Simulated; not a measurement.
# Ag2La2Sb4, PBE with spin-orbit coupling: a self-consistent calculation at fixed positions

Program: an electronic-structure code (development build), plane waves with its own PAW datasets. The cell is strained, with displaced atoms. It was generated, and needn't be a real material.

## Input

Lengths are in Å, energies in eV and positions fractional. Keys for the starting density, mixing and convergence are left out.

```yaml
crystal:
  lattice:
    - [4.354168, -0.006767, 0.00032]
    - [-0.006767, 4.395723, 0.011484]
    - [0.000792, 0.02842, 10.807848]
  atoms:
    - { symbol: Ag, position: [0.804078, 0.237747, 0.022703] }
    - { symbol: Ag, position: [0.192869, 0.695511, 0.978764] }
    - { symbol: La, position: [0.273161, 0.217026, 0.757868] }
    - { symbol: La, position: [0.695087, 0.733628, 0.224858] }
    - { symbol: Sb, position: [0.269578, 0.252931, 0.331684] }
    - { symbol: Sb, position: [0.711512, 0.777412, 0.694073] }
    - { symbol: Sb, position: [0.764044, 0.28154, 0.528757] }
    - { symbol: Sb, position: [0.208601, 0.766036, 0.490919] }
kpoints:
  mp_grid: { grid: [4, 4, 2], shift: [0.5, 0.5, 0.0] }
magnetization:
  noncollinear: true
  spin_orbit: true
scf:
  occupations: { method: fermi_dirac }
hamiltonian:
  pseudopotentials: { kind: paw_fr }
  xc: pbe
basis:
  ecutwfc: 420
```

## Result

- Free energy: -53643.4648 eV per cell, -6705.4331 eV per atom (its zero depends on the PAW datasets)
- Energy extrapolated to zero smearing: -53643.3828 eV per cell
- Valence electrons: 120
- k-points at the start of the run: 16
- Spin: spinor wavefunctions, with every site's spin moment under 0.01 μB

Electrons near each atom are the smooth valence density's integral over a sphere (radii in Å: Ag 1.40, La 1.40, Sb 1.40). The spheres may overlap, only waves up to 11 Å⁻¹ are summed, and the values aren't ionic charges.

| Atom | Electrons |
|---|---|
| Ag 1 | 18.01 |
| Ag 2 | 18.00 |
| La 3 | 8.33 |
| La 4 | 8.22 |
| Sb 5 | 13.32 |
| Sb 6 | 13.37 |
| Sb 7 | 13.27 |
| Sb 8 | 13.26 |

Long-wave Fourier components of the smooth valence density, as its integral over the cell times exp(-iG·r), in electrons:

| h k l | d, Å | Re | Im |
|---|---|---|---|
| 0 0 1 | 10.808 | -1.75 | 2.68 |
| 0 0 2 | 5.404 | 24.8 | -2.33 |
| 0 1 0 | 4.396 | -2.66 | -0.83 |
| 1 0 0 | 4.354 | 7.21 | -0.18 |
| 0 1 1 | 4.079 | -12.9 | 3.78 |
| 0 1 -1 | 4.064 | 6.03 | -1.34 |
| 1 0 1 | 4.039 | 1.02 | 2.03 |
| 1 0 -1 | 4.038 | 14.2 | 2.35 |
| 0 0 3 | 3.603 | 23.3 | -2.14 |
| 0 1 2 | 3.419 | -1.37 | -3.84 |
| 0 1 -2 | 3.401 | -10.6 | -0.35 |
| 1 0 2 | 3.391 | 44.8 | -1.14 |
| 1 0 -2 | 3.390 | -10.6 | -2.88 |
| 1 -1 0 | 3.098 | -16.9 | 3.04 |

This state isn't known to be the ground state.
